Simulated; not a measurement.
# GaO2Zn, PBE with spin-orbit coupling: a self-consistent calculation at fixed positions

Program: an electronic-structure code (development build), plane waves with its own PAW datasets. The cell is a known structure type with other elements put in, at an estimated volume. It was generated, and needn't be a real material.

## Input

Lengths are in Å, energies in eV and positions fractional. Keys for the starting density, mixing and convergence are left out.

```yaml
crystal:
  lattice:
    - [0.768966, -1.364691, -2.594042]
    - [0.0, 1.566425, -2.594042]
    - [5.201894, 1.364691, 2.594042]
  atoms:
    - { symbol: Ga, position: [0.5, 0.5, 0.5] }
    - { symbol: O, position: [0.11, 0.11, 0.33] }
    - { symbol: O, position: [0.89, 0.89, 0.67] }
    - { symbol: Zn, position: [0.0, 0.0, 0.0] }
kpoints:
  mp_grid: { grid: [7, 7, 3], shift: [0.5, 0.5, 0.0] }
magnetization:
  noncollinear: true
  spin_orbit: true
scf:
  occupations: { method: cold, width: 0.2784 }
hamiltonian:
  pseudopotentials: { kind: paw_fr }
  xc: pbe
basis:
  ecutwfc: 420
```

## Result

- Free energy: -8236.8910 eV per cell, -2059.2228 eV per atom (its zero depends on the PAW datasets)
- Energy extrapolated to zero smearing: -8236.8875 eV per cell
- Valence electrons: 37
- k-points at the start of the run: 44
- Spin: spinor wavefunctions, with every site's spin moment under 0.01 μB

Electrons near each atom are the smooth valence density's integral over a sphere (radii in Å: Ga 1.40, O 0.95, Zn 1.40). The spheres may overlap, only waves up to 11 Å⁻¹ are summed, and the values aren't ionic charges.

| Atom | Electrons |
|---|---|
| Ga 1 | 12.84 |
| O 2 | 5.78 |
| O 3 | 5.78 |
| Zn 4 | 11.67 |

Long-wave Fourier components of the smooth valence density, as its integral over the cell times exp(-iG·r), in electrons:

| h k l | d, Å | Re | Im |
|---|---|---|---|
| 0 0 1 | 5.709 | -6.12 | 0.00 |
| 0 0 2 | 2.854 | 12.3 | 0.00 |
| 0 1 0 | 2.594 | 5.62 | 0.00 |
| 1 0 0 | 2.594 | 5.62 | 0.00 |
| 1 1 -1 | 2.594 | 5.62 | 0.00 |
| 1 0 -1 | 2.509 | 17.2 | 0.00 |
| 1 1 0 | 2.509 | 17.2 | 0.00 |
| 0 1 -1 | 2.509 | 17.2 | 0.00 |
| 0 1 1 | 2.237 | 8.05 | 0.00 |
| 1 0 1 | 2.237 | 8.05 | 0.00 |
| 1 1 -2 | 2.237 | 8.06 | 0.00 |
| 1 0 -2 | 2.083 | -6.71 | 0.00 |
| 0 1 -2 | 2.083 | -6.71 | 0.00 |
| 1 1 1 | 2.083 | -6.71 | 0.00 |

This state isn't known to be the ground state.
